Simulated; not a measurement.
# Zr2B2, a composed functional: a self-consistent calculation at fixed positions

Program: an electronic-structure code (development build), plane waves with its own PAW datasets. The cell is strained, with displaced atoms. It was generated, and needn't be a real material.

## Input

Lengths are in Å, energies in eV and positions fractional. Keys for the starting density, mixing and convergence are left out.

```yaml
crystal:
  lattice:
    - [-4.626659, 2.315216, 2.304287]
    - [2.314658, -0.004533, 2.311476]
    - [2.313608, 2.319255, -0.003482]
  atoms:
    - { symbol: Zr, position: [0.98292, 0.997845, 0.996863] }
    - { symbol: Zr, position: [0.495116, 0.495122, 0.44652] }
    - { symbol: B, position: [0.263946, 0.748891, 0.773729] }
    - { symbol: B, position: [0.748653, 0.182644, 0.272181] }
kpoints:
  mp_grid: { grid: [4, 6, 6], shift: [0.5, 0.5, 0.5] }
magnetization:
  spin_polarized: false
scf:
  occupations: { method: fermi_dirac, width: 0.0791 }
  lower_state_search: "off"
hamiltonian:
  pseudopotentials: { kind: paw }
  xc: { exchange: { slater: 0.87, rpbe: 0.13 }, correlation: pbesol }
basis:
  ecutwfc: 420
```

## Result

- Free energy: -8418.2873 eV per cell, -2104.5718 eV per atom (its zero depends on the PAW datasets)
- Energy extrapolated to zero smearing: -8418.2660 eV per cell
- Valence electrons: 30
- k-points at the start of the run: 72
- Spin: not polarised

Electrons near each atom are the smooth valence density's integral over a sphere (radii in Å: Zr 1.40, B 1.15). The spheres may overlap, only waves up to 11 Å⁻¹ are summed, and the values aren't ionic charges.

| Atom | Electrons |
|---|---|
| Zr 1 | 10.55 |
| Zr 2 | 10.70 |
| B 3 | 3.02 |
| B 4 | 3.14 |

Long-wave Fourier components of the smooth valence density, as its integral over the cell times exp(-iG·r), in electrons:

| h k l | d, Å | Re | Im |
|---|---|---|---|
| 1 0 0 | 5.337 | -0.29 | 0.75 |
| 0 0 1 | 2.798 | 0.30 | -1.73 |
| 0 1 0 | 2.792 | 0.53 | 0.00 |
| 1 -1 -1 | 2.790 | -0.19 | 2.24 |
| 1 -1 0 | 2.677 | 8.10 | 1.11 |
| 1 0 -1 | 2.675 | 7.75 | -1.37 |
| 0 1 1 | 2.670 | 7.69 | 1.88 |
| 2 0 0 | 2.669 | 7.86 | 1.62 |
| 1 0 1 | 2.319 | 9.55 | 1.59 |
| 2 -1 -1 | 2.314 | 9.54 | -0.78 |
| 1 1 0 | 2.311 | 9.68 | 1.05 |
| 2 -1 0 | 2.127 | -0.21 | 0.62 |
| 2 0 -1 | 2.123 | 0.16 | 1.61 |
| 1 1 1 | 2.121 | 0.59 | -0.87 |

This state isn't known to be the ground state.
